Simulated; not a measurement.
# S2Pd2, a composed functional: a self-consistent calculation at fixed positions

Program: an electronic-structure code (development build), plane waves with its own PAW datasets. The cell is a known structure type with other elements put in, at an estimated volume. It was generated, and needn't be a real material.

## Input

Lengths are in Å, energies in eV and positions fractional. Keys for the starting density, mixing and convergence are left out.

```yaml
crystal:
  lattice:
    - [0.0, 3.371632, 0.0]
    - [3.845207, -1.685816, 0.0]
    - [1.591644, 0.0, -5.539786]
  atoms:
    - { symbol: S, position: [0.162, 0.324, 0.268] }
    - { symbol: S, position: [0.838, 0.676, 0.732] }
    - { symbol: Pd, position: [0.5, 0.0, 0.5] }
    - { symbol: Pd, position: [0.0, 0.0, 0.0] }
kpoints:
  mp_grid: { grid: [6, 5, 3], shift: [0.5, 0.5, 0.5] }
magnetization:
  spin_polarized: false
scf:
  occupations: { method: fermi_dirac, width: 0.1222 }
  lower_state_search: "off"
hamiltonian:
  pseudopotentials: { kind: paw }
  xc: { exchange: r2scan, correlation: pbe }
basis:
  ecutwfc: 500
```

## Result

- Free energy: -15782.8137 eV per cell, -3945.7034 eV per atom (its zero depends on the PAW datasets)
- Energy extrapolated to zero smearing: -15782.7671 eV per cell
- Valence electrons: 48
- k-points at the start of the run: 45
- Spin: not polarised

Electrons near each atom are the smooth valence density's integral over a sphere (radii in Å: S 1.32, Pd 1.40). The spheres may overlap, only waves up to 11 Å⁻¹ are summed, and the values aren't ionic charges.

| Atom | Electrons |
|---|---|
| S 1 | 5.57 |
| S 2 | 5.57 |
| Pd 3 | 17.59 |
| Pd 4 | 17.30 |

Long-wave Fourier components of the smooth valence density, as the integral over the cell of the density times exp(-iG·r), in electrons:

| h k l | d, Å | Re | Im |
|---|---|---|---|
| 0 0 1 | 5.540 | -1.06 | 0.00 |
| 0 1 0 | 3.696 | 23.5 | 0.00 |
| 0 1 1 | 3.562 | -5.48 | 0.00 |
| 1 0 0 | 3.068 | 2.82 | 0.00 |
| 1 -1 0 | 3.068 | 2.82 | 0.00 |
| 1 0 1 | 2.824 | 17.9 | 0.00 |
| 1 -1 -1 | 2.824 | 17.9 | 0.00 |
| 0 0 2 | 2.770 | 17.4 | 0.00 |
| 0 1 -1 | 2.744 | 4.14 | 0.00 |
| 0 1 2 | 2.585 | 22.7 | 0.00 |
| 1 0 -1 | 2.562 | 23.2 | 0.00 |
| 1 -1 1 | 2.562 | 23.2 | 0.00 |
| 1 0 2 | 2.184 | -0.72 | 0.00 |
| 1 -1 -2 | 2.184 | -0.72 | 0.00 |

This state isn't known to be the ground state.
